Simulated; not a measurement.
# AgS11AuZr2, PBE: a self-consistent calculation at fixed positions

Program: an electronic-structure code (development build), plane waves with its own PAW datasets. The cell is disordered. It was generated, and needn't be a real material.

## Input

Lengths are in Å, energies in eV and positions fractional. Keys for the starting density, mixing and convergence are left out.

```yaml
crystal:
  lattice:
    - [7.60176, -0.734317, -1.028566]
    - [-0.30889, 7.015232, 0.518614]
    - [1.199042, -1.054654, 6.99174]
  atoms:
    - { symbol: Ag, position: [0.434241, 0.27981, 0.676613] }
    - { symbol: S, position: [0.924113, 0.593031, 0.222226] }
    - { symbol: S, position: [0.599657, 0.558871, 0.398178] }
    - { symbol: S, position: [0.261299, 0.54014, 0.28671] }
    - { symbol: S, position: [0.383292, 0.892693, 0.159359] }
    - { symbol: Au, position: [0.101458, 0.061605, 0.988073] }
    - { symbol: S, position: [0.432248, 0.272746, 0.09596] }
    - { symbol: S, position: [0.34062, 0.829869, 0.780037] }
    - { symbol: S, position: [0.558067, 0.617166, 0.979382] }
    - { symbol: S, position: [0.009008, 0.658395, 0.861333] }
    - { symbol: Zr, position: [0.758674, 0.154536, 0.277816] }
    - { symbol: Zr, position: [0.750314, 0.926485, 0.714247] }
    - { symbol: S, position: [0.031941, 0.309476, 0.700847] }
    - { symbol: S, position: [0.097298, 0.789308, 0.514854] }
    - { symbol: S, position: [0.165655, 0.146644, 0.384615] }
kpoints:
  mp_grid: { grid: [3, 3, 3], shift: [0.0, 0.5, 0.0] }
magnetization:
  spin_polarized: false
scf:
  occupations: { method: fermi_dirac }
  lower_state_search: "off"
hamiltonian:
  pseudopotentials: { kind: paw }
  xc: pbe
total_charge: -2
basis:
  ecutwfc: 420
```

## Result

- Free energy: -39007.4538 eV per cell, -2600.4969 eV per atom (its zero depends on the PAW datasets)
- Energy extrapolated to zero smearing: -39007.2429 eV per cell
- Valence electrons: 130
- k-points at the start of the run: 14
- Spin: not polarised

Electrons near each atom are the smooth valence density's integral over a sphere (radii in Å: Ag 1.40, S 1.32, Au 1.40, Zr 1.40). The spheres may overlap, only waves up to 11 Å⁻¹ are summed, and the values aren't ionic charges.

| Atom | Electrons |
|---|---|
| Ag 1 | 17.79 |
| S 2 | 5.00 |
| S 3 | 5.02 |
| S 4 | 4.96 |
| S 5 | 4.99 |
| Au 6 | 17.65 |
| S 7 | 5.05 |
| S 8 | 5.02 |
| S 9 | 5.02 |
| S 10 | 5.01 |
| Zr 11 | 9.61 |
| Zr 12 | 9.62 |
| S 13 | 5.02 |
| S 14 | 5.00 |
| S 15 | 5.01 |

Long-wave Fourier components of the smooth valence density, as its integral over the cell times exp(-iG·r), in electrons:

| h k l | d, Å | Re | Im |
|---|---|---|---|
| 1 0 0 | 7.616 | -0.62 | -13.6 |
| 0 0 1 | 7.143 | 6.87 | 8.14 |
| 0 1 0 | 6.944 | 15.0 | -15.0 |
| 1 -1 0 | 5.546 | 20.4 | -10.8 |
| 1 0 1 | 5.309 | 14.1 | -13.2 |
| 0 1 -1 | 5.179 | 9.27 | -1.57 |
| 1 0 -1 | 5.116 | 4.94 | -1.87 |
| 0 1 1 | 4.800 | 13.4 | 9.29 |
| 1 1 0 | 4.797 | 6.69 | 6.34 |
| 1 -1 1 | 4.579 | 12.8 | 10.7 |
| 1 -1 -1 | 4.206 | 1.89 | -14.0 |
| 1 1 -1 | 4.037 | 16.8 | -9.02 |
| 1 1 1 | 3.930 | -7.67 | -28.4 |
| 2 0 0 | 3.808 | 9.31 | -2.91 |

This state isn't known to be the ground state.
